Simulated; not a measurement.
# Se4GeSiCu2, a composed functional: a self-consistent calculation at fixed positions

Program: an electronic-structure code (development build), plane waves with its own PAW datasets. The cell is a known structure type with other elements put in, then strained and with its atoms displaced. It was generated, and needn't be a real material.

## Input

Lengths are in Å, energies in eV and positions fractional. Keys for the starting density, mixing and convergence are left out.

```yaml
crystal:
  lattice:
    - [-0.028609, 5.710394, -0.046831]
    - [5.732299, -0.028609, -0.006616]
    - [2.858201, 2.885879, -5.482125]
  atoms:
    - { symbol: Se, position: [0.371963, 0.478065, 0.772047] }
    - { symbol: Se, position: [0.623968, 0.113532, 0.274928] }
    - { symbol: Se, position: [0.877132, 0.913584, 0.711937] }
    - { symbol: Se, position: [0.071514, 0.579088, 0.313002] }
    - { symbol: Ge, position: [0.479516, 0.524561, 0.993969] }
    - { symbol: Si, position: [0.972608, 0.004299, 0.04758] }
    - { symbol: Cu, position: [0.788798, 0.249403, 0.468753] }
    - { symbol: Cu, position: [0.270741, 0.784312, 0.495284] }
kpoints:
  mp_grid: { grid: [4, 4, 4], shift: [0.5, 0.5, 0.0] }
magnetization:
  spin_polarized: false
scf:
  occupations: { method: cold, width: 0.0119 }
  lower_state_search: "off"
hamiltonian:
  pseudopotentials: { kind: paw }
  xc: { exchange: rpbe, correlation: pbe }
basis:
  ecutwfc: 420
```

## Result

- Free energy: -40097.9712 eV per cell, -5012.2464 eV per atom (its zero depends on the PAW datasets)
- Energy extrapolated to zero smearing: -40097.9713 eV per cell
- Valence electrons: 120
- k-points at the start of the run: 32
- Spin: not polarised

Electrons near each atom are the smooth valence density's integral over a sphere (radii in Å: Se 1.40, Ge 1.40, Si 1.40, Cu 1.40). The spheres may overlap, only waves up to 11 Å⁻¹ are summed, and the values aren't ionic charges.

| Atom | Electrons |
|---|---|
| Se 1 | 15.53 |
| Se 2 | 15.38 |
| Se 3 | 15.18 |
| Se 4 | 15.41 |
| Ge 5 | 13.43 |
| Si 6 | 3.10 |
| Cu 7 | 19.24 |
| Cu 8 | 18.81 |

Long-wave Fourier components of the smooth valence density, as its integral over the cell times exp(-iG·r), in electrons:

| h k l | d, Å | Re | Im |
|---|---|---|---|
| 0 0 1 | 5.455 | -28.6 | -3.42 |
| 1 0 1 | 5.093 | -10.8 | -6.88 |
| 0 1 1 | 5.079 | -25.6 | -3.71 |
| 0 1 0 | 5.069 | -9.17 | 4.17 |
| 1 0 0 | 5.025 | -4.56 | 1.87 |
| 1 -1 0 | 4.066 | -22.4 | 17.1 |
| 1 1 1 | 4.025 | -15.5 | 16.6 |
| 1 -1 1 | 3.276 | 36.4 | 46.2 |
| 1 1 2 | 3.260 | 29.4 | -42.7 |
| 1 -1 -1 | 3.244 | 53.5 | -43.7 |
| 1 1 0 | 3.218 | 41.9 | 31.9 |
| 1 0 2 | 3.090 | -4.12 | -6.83 |
| 0 1 2 | 3.074 | 1.68 | -11.0 |
| 0 1 -1 | 3.067 | -4.30 | 0.69 |

This state isn't known to be the ground state.
